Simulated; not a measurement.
# In2Ag2O8, a composed functional: a self-consistent calculation at fixed positions

Program: an electronic-structure code (development build), plane waves with its own PAW datasets. The cell is a known structure type with other elements put in, then strained and with its atoms displaced. It was generated, and needn't be a real material.

## Input

Lengths are in Å, energies in eV and positions fractional. Keys for the starting density, mixing and convergence are left out.

```yaml
crystal:
  lattice:
    - [-0.126358, 5.423656, 0.092151]
    - [5.539944, -0.126358, 0.034871]
    - [2.668124, 2.546461, -5.92188]
  atoms:
    - { symbol: In, position: [0.870065, 0.592758, 0.753243] }
    - { symbol: In, position: [0.127752, 0.383432, 0.23923] }
    - { symbol: Ag, position: [0.384903, 0.147126, 0.742077] }
    - { symbol: Ag, position: [0.653743, 0.870385, 0.247969] }
    - { symbol: O, position: [0.129702, 0.285926, 0.913807] }
    - { symbol: O, position: [0.75347, 0.912102, 0.435242] }
    - { symbol: O, position: [0.431826, 0.83568, 0.915793] }
    - { symbol: O, position: [0.324761, 0.645553, 0.405768] }
    - { symbol: O, position: [0.859396, 0.704644, 0.095455] }
    - { symbol: O, position: [0.210698, 0.076142, 0.583098] }
    - { symbol: O, position: [0.547053, 0.168044, 0.10488] }
    - { symbol: O, position: [0.669642, 0.353972, 0.595096] }
kpoints:
  mp_grid: { grid: [4, 4, 3], shift: [0.5, 0.5, 0.0] }
magnetization:
  spin_polarized: false
scf:
  occupations: { method: cold, width: 0.0194 }
  lower_state_search: "off"
hamiltonian:
  pseudopotentials: { kind: paw }
  xc:
    exchange: { pbe: { weight: 1.0, kappa: 0.465, mu: 0.1464 } }
    correlation: pbe
basis:
  ecutwfc: 420
```

## Result

- Free energy: -30571.1219 eV per cell, -2547.5935 eV per atom (its zero depends on the PAW datasets)
- Energy extrapolated to zero smearing: -30571.1216 eV per cell
- Valence electrons: 112
- k-points at the start of the run: 24
- Spin: not polarised

Electrons near each atom are the smooth valence density's integral over a sphere (radii in Å: In 1.40, Ag 1.40, O 0.95). The spheres may overlap, only waves up to 11 Å⁻¹ are summed, and the values aren't ionic charges.

| Atom | Electrons |
|---|---|
| In 1 | 11.02 |
| In 2 | 11.01 |
| Ag 3 | 19.90 |
| Ag 4 | 19.84 |
| O 5 | 5.49 |
| O 6 | 5.69 |
| O 7 | 5.51 |
| O 8 | 5.49 |
| O 9 | 5.54 |
| O 10 | 5.51 |
| O 11 | 5.51 |
| O 12 | 5.76 |

Long-wave Fourier components of the smooth valence density, as its integral over the cell times exp(-iG·r), in electrons:

| h k l | d, Å | Re | Im |
|---|---|---|---|
| 0 0 1 | 5.982 | -0.21 | -0.28 |
| 0 1 0 | 5.051 | 9.93 | -2.14 |
| 1 0 0 | 5.000 | -13.4 | 2.18 |
| 0 1 1 | 4.997 | 17.6 | -1.70 |
| 1 0 1 | 4.872 | 16.3 | -2.27 |
| 1 -1 0 | 3.965 | 1.94 | -0.34 |
| 1 1 1 | 3.785 | 0.99 | 0.55 |
| 1 -1 -1 | 3.328 | -45.8 | 2.76 |
| 1 -1 1 | 3.282 | 38.5 | -1.66 |
| 1 0 -1 | 3.266 | -11.3 | 0.93 |
| 0 1 -1 | 3.257 | -18.0 | 1.33 |
| 1 1 0 | 3.248 | -45.1 | 2.28 |
| 0 1 2 | 3.215 | -11.9 | 1.75 |
| 1 0 2 | 3.160 | 12.4 | -1.71 |

This state isn't known to be the ground state.
